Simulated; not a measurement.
# Ni4Li4, a composed functional: a self-consistent calculation at fixed positions

Program: an electronic-structure code (development build), plane waves with its own PAW datasets. The cell is a known structure type with other elements put in, at an estimated volume. It was generated, and needn't be a real material.

## Input

Lengths are in Å, energies in eV and positions fractional. Keys for the starting density, mixing and convergence are left out.

```yaml
crystal:
  lattice:
    - [5.367708, 0.0, 0.0]
    - [0.0, 4.970511, 0.0]
    - [0.0, 0.0, 3.166495]
  atoms:
    - { symbol: Ni, position: [0.19, 0.005, 0.25] }
    - { symbol: Ni, position: [0.81, 0.995, 0.75] }
    - { symbol: Ni, position: [0.69, 0.495, 0.75] }
    - { symbol: Ni, position: [0.31, 0.505, 0.25] }
    - { symbol: Li, position: [0.583, 0.188, 0.25] }
    - { symbol: Li, position: [0.417, 0.812, 0.75] }
    - { symbol: Li, position: [0.083, 0.312, 0.75] }
    - { symbol: Li, position: [0.917, 0.688, 0.25] }
kpoints:
  mp_grid: { grid: [4, 4, 6], shift: [0.5, 0.0, 0.0] }
magnetization:
  spin_polarized: false
scf:
  occupations: { method: methfessel_paxton, width: 0.0233 }
  lower_state_search: "off"
hamiltonian:
  pseudopotentials: { kind: paw }
  xc:
    exchange: { pbe: { weight: 1.0, kappa: 0.855, mu: 0.1721 } }
    correlation: lda
basis:
  ecutwfc: 420
```

## Result

- Free energy: -24227.3297 eV per cell, -3028.4162 eV per atom (its zero depends on the PAW datasets)
- Energy extrapolated to zero smearing: -24227.3297 eV per cell
- Valence electrons: 84
- k-points at the start of the run: 24
- Spin: not polarised

Electrons near each atom are the smooth valence density's integral over a sphere (radii in Å: Ni 1.38, Li 1.40). The spheres may overlap, only waves up to 11 Å⁻¹ are summed, and the values aren't ionic charges.

| Atom | Electrons |
|---|---|
| Ni 1 | 17.68 |
| Ni 2 | 17.68 |
| Ni 3 | 17.68 |
| Ni 4 | 17.68 |
| Li 5 | 3.72 |
| Li 6 | 3.72 |
| Li 7 | 3.72 |
| Li 8 | 3.72 |

Long-wave Fourier components of the smooth valence density, as its integral over the cell times exp(-iG·r), in electrons:

| h k l | d, Å | Re | Im |
|---|---|---|---|
| 1 1 0 | 3.647 | 19.0 | 0.00 |
| 1 -1 0 | 3.647 | 19.0 | 0.00 |
| 1 0 1 | 2.727 | -44.8 | 0.00 |
| 1 0 -1 | 2.727 | 44.8 | 0.00 |
| 2 0 0 | 2.684 | -34.1 | 0.00 |
| 0 2 0 | 2.485 | 44.2 | 0.00 |
| 1 1 1 | 2.391 | 4.71 | 0.00 |
| 1 1 -1 | 2.391 | -4.71 | 0.00 |
| 1 -1 1 | 2.391 | -4.71 | 0.00 |
| 1 -1 -1 | 2.391 | 4.71 | 0.00 |
| 2 1 0 | 2.362 | -6.24 | 0.00 |
| 2 -1 0 | 2.362 | 6.24 | 0.00 |
| 1 2 0 | 2.255 | -0.47 | 0.00 |
| 1 -2 0 | 2.255 | 0.47 | 0.00 |

This state isn't known to be the ground state.
